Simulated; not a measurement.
# N4Ce2Sr2, PBE: a self-consistent calculation at fixed positions

Program: an electronic-structure code (development build), plane waves with its own PAW datasets. The cell is disordered. It was generated, and needn't be a real material.

## Input

Lengths are in Å, energies in eV and positions fractional. Keys for the starting density, mixing and convergence are left out.

```yaml
crystal:
  lattice:
    - [5.787444, -0.268457, 0.840747]
    - [0.384955, 4.696425, 0.748101]
    - [1.215069, -0.34177, 5.851844]
  atoms:
    - { symbol: "N", position: [0.239079, 0.92328, 0.411783] }
    - { symbol: "N", position: [0.517864, 0.16343, 0.58458] }
    - { symbol: "N", position: [0.22491, 0.1138, 0.034348] }
    - { symbol: "N", position: [0.722847, 0.723279, 0.149648] }
    - { symbol: Ce, position: [0.816397, 0.199333, 0.900053] }
    - { symbol: Ce, position: [0.233831, 0.683594, 0.815638] }
    - { symbol: Sr, position: [0.332658, 0.431181, 0.305096] }
    - { symbol: Sr, position: [0.816633, 0.753624, 0.521553] }
kpoints:
  mp_grid: { grid: [4, 4, 3], shift: [0.0, 0.5, 0.5] }
magnetization:
  spin_polarized: false
scf:
  occupations: { method: fermi_dirac }
  lower_state_search: "off"
hamiltonian:
  pseudopotentials: { kind: paw }
  xc: pbe
basis:
  ecutwfc: 420
```

## Result

- Free energy: -21772.3916 eV per cell, -2721.5490 eV per atom (its zero depends on the PAW datasets)
- Energy extrapolated to zero smearing: -21772.1578 eV per cell
- Valence electrons: 64
- k-points at the start of the run: 24
- Spin: not polarised

Electrons near each atom are the smooth valence density's integral over a sphere (radii in Å: N 1.02, Ce 1.40, Sr 1.40). The spheres may overlap, only waves up to 11 Å⁻¹ are summed, and the values aren't ionic charges.

| Atom | Electrons |
|---|---|
| N 1 | 4.54 |
| N 2 | 4.47 |
| N 3 | 4.45 |
| N 4 | 4.53 |
| Ce 5 | 9.33 |
| Ce 6 | 9.37 |
| Sr 7 | 8.29 |
| Sr 8 | 8.24 |

Long-wave Fourier components of the smooth valence density, as its integral over the cell times exp(-iG·r), in electrons:

| h k l | d, Å | Re | Im |
|---|---|---|---|
| 0 0 1 | 5.594 | -0.29 | 2.18 |
| 1 0 0 | 5.497 | -0.62 | -4.44 |
| 1 0 1 | 4.825 | 1.51 | 4.54 |
| 0 1 0 | 4.739 | 1.95 | 3.56 |
| 0 1 1 | 3.809 | 0.49 | -3.38 |
| 1 1 0 | 3.624 | 1.12 | 6.11 |
| 1 1 1 | 3.571 | 4.22 | 0.67 |
| 1 -1 0 | 3.555 | 2.75 | -2.36 |
| 0 1 -1 | 3.450 | -0.79 | -8.46 |
| 1 0 -1 | 3.387 | 6.92 | -2.91 |
| 1 -1 1 | 3.219 | -4.10 | -6.50 |
| 1 0 2 | 2.927 | 11.1 | 9.35 |
| 2 0 1 | 2.885 | -3.91 | -0.05 |
| 1 -1 -1 | 2.821 | -1.18 | 18.0 |

This state isn't known to be the ground state.
